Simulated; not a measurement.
# I4Cu2Si2, HSE06: a self-consistent calculation at fixed positions

Program: an electronic-structure code (development build), plane waves with its own PAW datasets. The cell is a known structure type with other elements put in, at an estimated volume. It was generated, and needn't be a real material.

## Input

Lengths are in Å, energies in eV and positions fractional. Keys for the starting density, mixing and convergence are left out.

```yaml
crystal:
  lattice:
    - [3.893852, 5.848185, 0.0]
    - [3.893852, -5.848185, 0.0]
    - [0.0, 0.0, -4.906133]
  atoms:
    - { symbol: I, position: [0.61563, 0.80977, 0.75] }
    - { symbol: I, position: [0.38437, 0.19023, 0.25] }
    - { symbol: I, position: [0.80977, 0.61563, 0.25] }
    - { symbol: I, position: [0.19023, 0.38437, 0.75] }
    - { symbol: Cu, position: [0.6747, 0.3253, 0.75] }
    - { symbol: Cu, position: [0.3253, 0.6747, 0.25] }
    - { symbol: Si, position: [0.13117, 0.86883, 0.75] }
    - { symbol: Si, position: [0.86883, 0.13117, 0.25] }
kpoints:
  mp_grid: { grid: [2, 2, 2], shift: [0, 0, 0] }
magnetization:
  spin_polarized: false
scf:
  occupations: { method: gaussian, width: 0.0411 }
hamiltonian:
  pseudopotentials: { kind: paw }
  xc: hse06
basis:
  ecutwfc: 420
```

## Result

The hybrid ran on the mesh above. Its free energy and density were then corrected to a 3×3×4 mesh, by adding the change that a PBE run showed between the two meshes.

- Free energy: -44584.3503 eV per cell, -5573.0438 eV per atom (its zero depends on the PAW datasets)
- Valence electrons: 114
- k-points at the start of the run: 6
- Spin: not polarised

Electrons near each atom are the smooth valence density's integral over a sphere (radii in Å: I 1.40, Cu 1.40, Si 1.40). The spheres may overlap, only waves up to 11 Å⁻¹ are summed, and the values aren't ionic charges.

| Atom | Electrons |
|---|---|
| I 1 | 15.05 |
| I 2 | 15.05 |
| I 3 | 15.05 |
| I 4 | 15.05 |
| Cu 5 | 17.95 |
| Cu 6 | 17.95 |
| Si 7 | 2.48 |
| Si 8 | 2.48 |

Long-wave Fourier components of the smooth valence density, as its integral over the cell times exp(-iG·r), in electrons:

| h k l | d, Å | Re | Im |
|---|---|---|---|
| 0 1 0 | 6.482 | -23.5 | 0.00 |
| 1 0 0 | 6.482 | -23.5 | 0.00 |
| 1 -1 0 | 5.848 | -0.97 | 0.00 |
| 0 1 1 | 3.912 | 19.6 | 0.00 |
| 0 1 -1 | 3.912 | -19.6 | 0.00 |
| 1 0 1 | 3.912 | -19.6 | 0.00 |
| 1 0 -1 | 3.912 | 19.6 | 0.00 |
| 1 1 0 | 3.894 | -8.12 | 0.00 |
| 1 -1 1 | 3.759 | -16.1 | 0.00 |
| 1 -1 -1 | 3.759 | 16.1 | 0.00 |
| 1 -2 0 | 3.486 | 31.3 | 0.00 |
| 2 -1 0 | 3.486 | 31.3 | 0.00 |
| 0 2 0 | 3.241 | -30.9 | 0.00 |
| 2 0 0 | 3.241 | -30.9 | 0.00 |

This state isn't known to be the ground state.
